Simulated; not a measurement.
# Zr2Ti2As2, a composed functional: a self-consistent calculation at fixed positions

Program: an electronic-structure code (development build), plane waves with its own PAW datasets. The cell is strained, with displaced atoms. It was generated, and needn't be a real material.

## Input

Lengths are in Å, energies in eV and positions fractional. Keys for the starting density, mixing and convergence are left out.

```yaml
crystal:
  lattice:
    - [0.020479, 3.676166, 0.028332]
    - [3.651117, 0.020479, 0.035139]
    - [1.767231, 1.793038, -7.154717]
  atoms:
    - { symbol: Zr, position: [0.328398, 0.338973, 0.362928] }
    - { symbol: Zr, position: [0.61162, 0.686047, 0.646185] }
    - { symbol: Ti, position: [0.522642, 0.967806, 0.988675], spin: 1.0 }
    - { symbol: Ti, position: [0.017035, 0.410409, 0.020014], spin: 1.0 }
    - { symbol: As, position: [0.07416, 0.140826, 0.751214] }
    - { symbol: As, position: [0.829196, 0.854679, 0.243318] }
kpoints:
  mp_grid: { grid: [5, 5, 3], shift: [0, 0, 0] }
magnetization:
  spin_polarized: true
scf:
  occupations: { method: gaussian, width: 0.0236 }
hamiltonian:
  pseudopotentials: { kind: paw }
  xc:
    exchange: pbe
    correlation: pbe
    exx: { coeff: 0.385, omega: 0.282 }
basis:
  ecutwfc: 420
```

## Result

- Free energy: -23093.0487 eV per cell, -3848.8414 eV per atom (its zero depends on the PAW datasets)
- Energy extrapolated to zero smearing: -23093.0486 eV per cell
- Valence electrons: 78
- k-points at the start of the run: 38
- Spin: collinear
- Total spin moment of the cell: about 0.0 μB

Electrons near each atom are the smooth valence density's integral over a sphere (radii in Å: Zr 1.40, Ti 1.40, As 1.40). The spheres may overlap, only waves up to 11 Å⁻¹ are summed, and the values aren't ionic charges. The spin moments are the program's own, from other spheres that don't overlap.

| Atom | Electrons | Spin moment, μB |
|---|---|---|
| Zr 1 | 10.18 | -0.01 |
| Zr 2 | 10.16 | 0.00 |
| Ti 3 | 11.48 | 0.44 |
| Ti 4 | 11.51 | -0.44 |
| As 5 | 14.76 | 0.00 |
| As 6 | 14.82 | 0.00 |

Long-wave Fourier components of the smooth valence density, as its integral over the cell times exp(-iG·r), in electrons:

| h k l | d, Å | Re | Im |
|---|---|---|---|
| 0 0 1 | 7.185 | 9.19 | -0.21 |
| 0 0 2 | 3.592 | -8.90 | -1.51 |
| 1 0 0 | 3.574 | 6.40 | 3.44 |
| 0 1 0 | 3.554 | 8.35 | -2.10 |
| 1 0 1 | 3.548 | 11.9 | 3.26 |
| 0 1 1 | 3.522 | 12.5 | -0.15 |
| 1 0 -1 | 2.938 | -1.66 | 0.36 |
| 0 1 -1 | 2.930 | -2.49 | -4.26 |
| 1 0 2 | 2.895 | -3.25 | -5.64 |
| 0 1 2 | 2.877 | -0.87 | -1.87 |
| 1 1 1 | 2.604 | 14.1 | 3.78 |
| 1 -1 0 | 2.576 | 15.4 | 13.8 |
| 1 1 0 | 2.468 | -16.6 | -4.00 |
| 1 1 2 | 2.430 | -16.4 | -1.92 |

This state isn't known to be the ground state.
